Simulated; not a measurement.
# La2Ga2, HSE06: a self-consistent calculation at fixed positions

Program: an electronic-structure code (development build), plane waves with its own PAW datasets. The cell is a known structure type with other elements put in, then strained and with its atoms displaced. It was generated, and needn't be a real material.

## Input

Lengths are in Å, energies in eV and positions fractional. Keys for the starting density, mixing and convergence are left out.

```yaml
crystal:
  lattice:
    - [4.309689, -0.012593, -0.0306]
    - [2.173064, -6.416659, 0.036948]
    - [0.030766, 0.036308, -4.177754]
  atoms:
    - { symbol: La, position: [0.364954, 0.318122, 0.776132] }
    - { symbol: La, position: [0.608265, 0.715559, 0.224649] }
    - { symbol: Ga, position: [0.945671, 0.900166, 0.79198] }
    - { symbol: Ga, position: [0.930443, 0.10987, 0.26498] }
kpoints:
  mp_grid: { grid: [3, 2, 3], shift: [0, 0, 0] }
magnetization:
  spin_polarized: false
scf:
  occupations: { method: fermi_dirac }
hamiltonian:
  pseudopotentials: { kind: paw }
  xc: hse06
basis:
  ecutwfc: 420
```

## Result

The hybrid ran on the mesh above. Its free energy and density were then corrected to a 5×3×4 mesh, by adding the change that a PBE run showed between the two meshes.

- Free energy: -20077.8747 eV per cell, -5019.4687 eV per atom (its zero depends on the PAW datasets)
- Valence electrons: 48
- k-points at the start of the run: 10
- Spin: not polarised

Electrons near each atom are the smooth valence density's integral over a sphere (radii in Å: La 1.40, Ga 1.40). The spheres may overlap, only waves up to 11 Å⁻¹ are summed, and the values aren't ionic charges.

| Atom | Electrons |
|---|---|
| La 1 | 8.13 |
| La 2 | 8.15 |
| Ga 3 | 12.18 |
| Ga 4 | 12.11 |

Long-wave Fourier components of the smooth valence density, as its integral over the cell times exp(-iG·r), in electrons:

| h k l | d, Å | Re | Im |
|---|---|---|---|
| 0 1 0 | 6.410 | 13.5 | -0.02 |
| 0 0 1 | 4.177 | 3.76 | -0.33 |
| 1 1 0 | 4.092 | 10.9 | 6.19 |
| 1 0 0 | 4.077 | 10.8 | 7.30 |
| 0 1 -1 | 3.527 | 3.50 | 3.02 |
| 0 1 1 | 3.473 | -1.84 | 1.33 |
| 0 2 0 | 3.205 | -2.36 | 1.19 |
| 1 2 0 | 3.043 | 13.0 | 0.69 |
| 1 -1 0 | 3.025 | 19.5 | 6.97 |
| 1 0 1 | 2.946 | 6.67 | 0.89 |
| 1 1 1 | 2.935 | -16.2 | -1.43 |
| 1 1 -1 | 2.911 | 16.0 | 5.85 |
| 1 0 -1 | 2.890 | -5.27 | -0.20 |
| 0 2 -1 | 2.564 | 18.7 | 1.33 |

This state isn't known to be the ground state.
